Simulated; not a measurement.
# Cr4Se4Te4Mn, r2SCAN: a self-consistent calculation at fixed positions

Program: an electronic-structure code (development build), plane waves with its own PAW datasets. The cell is a known structure type with other elements put in, at an estimated volume. It was generated, and needn't be a real material.

## Input

Lengths are in Å, energies in eV and positions fractional. Keys for the starting density, mixing and convergence are left out.

```yaml
crystal:
  lattice:
    - [0.0, 5.182891, 5.182891]
    - [5.182891, 0.0, 5.182891]
    - [5.182891, 5.182891, 0.0]
  atoms:
    - { symbol: Cr, position: [0.4025, 0.4025, 0.4025], spin: 3.0 }
    - { symbol: Cr, position: [0.7925, 0.4025, 0.4025], spin: -3.0 }
    - { symbol: Cr, position: [0.4025, 0.4025, 0.7925], spin: -3.0 }
    - { symbol: Cr, position: [0.4025, 0.7925, 0.4025], spin: -3.0 }
    - { symbol: Se, position: [0.6338, 0.6338, 0.6338] }
    - { symbol: Se, position: [0.0986, 0.6338, 0.6338] }
    - { symbol: Se, position: [0.6338, 0.6338, 0.0986] }
    - { symbol: Se, position: [0.6338, 0.0986, 0.6338] }
    - { symbol: Te, position: [0.1372, 0.1372, 0.1372] }
    - { symbol: Te, position: [0.5884, 0.1372, 0.1372] }
    - { symbol: Te, position: [0.1372, 0.1372, 0.5884] }
    - { symbol: Te, position: [0.1372, 0.5884, 0.1372] }
    - { symbol: Mn, position: [0.0, 0.0, 0.0], spin: 4.5 }
kpoints:
  mp_grid: { grid: [3, 3, 3], shift: [0.0, 0.0, 0.0] }
magnetization:
  spin_polarized: true
scf:
  occupations: { method: gaussian, width: 0.0772 }
hamiltonian:
  pseudopotentials: { kind: paw }
  xc: r2scan
basis:
  ecutwfc: 500
```

## Result

- Free energy: -67331.7774 eV per cell, -5179.3675 eV per atom (its zero depends on the PAW datasets)
- Energy extrapolated to zero smearing: -67331.7718 eV per cell
- Valence electrons: 199
- k-points at the start of the run: 6
- Spin: collinear
- Total spin moment of the cell: about -9.0 μB

Electrons near each atom are the smooth valence density's integral over a sphere (radii in Å: Cr 1.40, Se 1.40, Te 1.40, Mn 1.40). The spheres may overlap, only waves up to 11 Å⁻¹ are summed, and the values aren't ionic charges. The spin moments are the program's own, from other spheres that don't overlap.

| Atom | Electrons | Spin moment, μB |
|---|---|---|
| Cr 1 | 13.40 | 2.31 |
| Cr 2 | 13.39 | -2.71 |
| Cr 3 | 13.39 | -2.71 |
| Cr 4 | 13.39 | -2.71 |
| Se 5 | 15.10 | 0.20 |
| Se 6 | 15.12 | 0.08 |
| Se 7 | 15.12 | 0.08 |
| Se 8 | 15.12 | 0.08 |
| Te 9 | 14.25 | 0.21 |
| Te 10 | 14.28 | 0.11 |
| Te 11 | 14.28 | 0.11 |
| Te 12 | 14.28 | 0.11 |
| Mn 13 | 14.63 | -3.59 |

Long-wave Fourier components of the smooth valence density, as its integral over the cell times exp(-iG·r), in electrons:

| h k l | d, Å | Re | Im |
|---|---|---|---|
| 0 0 1 | 5.985 | -15.7 | -9.66 |
| 0 1 0 | 5.985 | -15.7 | -9.66 |
| 1 0 0 | 5.985 | -15.7 | -9.66 |
| 1 1 1 | 5.985 | -15.7 | 9.62 |
| 0 1 1 | 5.183 | 15.2 | 0.07 |
| 1 0 1 | 5.183 | 15.2 | 0.07 |
| 1 1 0 | 5.183 | 15.2 | 0.07 |
| 0 1 -1 | 3.665 | 17.8 | 0.00 |
| 1 0 -1 | 3.665 | 17.8 | 0.00 |
| 1 1 2 | 3.665 | 17.9 | -0.01 |
| 1 2 1 | 3.665 | 17.9 | -0.01 |
| 1 -1 0 | 3.665 | 17.8 | 0.00 |
| 2 1 1 | 3.665 | 17.9 | -0.01 |
| 0 1 2 | 3.125 | 19.6 | -9.68 |

This state isn't known to be the ground state.
